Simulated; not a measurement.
# I2O2Cl2, PBE: a self-consistent calculation at fixed positions

Program: an electronic-structure code (development build), plane waves with its own PAW datasets. The cell is disordered. It was generated, and needn't be a real material.

## Input

Lengths are in Å, energies in eV and positions fractional. Keys for the starting density, mixing and convergence are left out.

```yaml
crystal:
  lattice:
    - [5.49253, 0.377068, -0.154546]
    - [-1.160432, 4.480249, -0.386921]
    - [-0.12166, -0.122965, 4.662048]
  atoms:
    - { symbol: I, position: [0.495816, 0.919917, 0.472747] }
    - { symbol: I, position: [0.296083, 0.337267, 0.055508] }
    - { symbol: O, position: [0.877868, 0.952639, 0.077925] }
    - { symbol: O, position: [0.126161, 0.490063, 0.557555] }
    - { symbol: Cl, position: [0.006864, 0.971043, 0.578819] }
    - { symbol: Cl, position: [0.738455, 0.499345, 0.754293] }
kpoints:
  mp_grid: { grid: [4, 4, 4], shift: [0.0, 0.0, 0.5] }
magnetization:
  spin_polarized: false
scf:
  occupations: { method: fermi_dirac }
  lower_state_search: "off"
hamiltonian:
  pseudopotentials: { kind: paw }
  xc: pbe
basis:
  ecutwfc: 420
```

## Result

- Free energy: -18308.4973 eV per cell, -3051.4162 eV per atom (its zero depends on the PAW datasets)
- Energy extrapolated to zero smearing: -18308.4117 eV per cell
- Valence electrons: 60
- k-points at the start of the run: 32
- Spin: not polarised

Electrons near each atom are the smooth valence density's integral over a sphere (radii in Å: I 1.40, O 0.95, Cl 1.28). The spheres may overlap, only waves up to 11 Å⁻¹ are summed, and the values aren't ionic charges.

| Atom | Electrons |
|---|---|
| I 1 | 14.85 |
| I 2 | 14.79 |
| O 3 | 5.27 |
| O 4 | 5.31 |
| Cl 5 | 6.06 |
| Cl 6 | 6.06 |

Long-wave Fourier components of the smooth valence density, as its integral over the cell times exp(-iG·r), in electrons:

| h k l | d, Å | Re | Im |
|---|---|---|---|
| 1 0 0 | 5.401 | -5.02 | -8.48 |
| 0 0 1 | 4.627 | -5.18 | 0.21 |
| 0 1 0 | 4.538 | 4.27 | -2.74 |
| 1 -1 0 | 3.848 | 6.72 | 8.99 |
| 1 0 -1 | 3.654 | 9.67 | -7.89 |
| 0 1 -1 | 3.443 | -8.32 | -7.69 |
| 1 0 1 | 3.389 | -0.50 | 0.75 |
| 1 1 0 | 3.192 | -13.3 | 6.28 |
| 0 1 1 | 3.069 | -10.7 | -17.3 |
| 1 -1 1 | 3.023 | 26.3 | -5.67 |
| 1 -1 -1 | 2.898 | 15.5 | -0.06 |
| 1 1 -1 | 2.796 | -1.08 | 8.21 |
| 2 0 0 | 2.701 | 1.59 | 4.79 |
| 2 -1 0 | 2.540 | 14.0 | -5.22 |

This state isn't known to be the ground state.
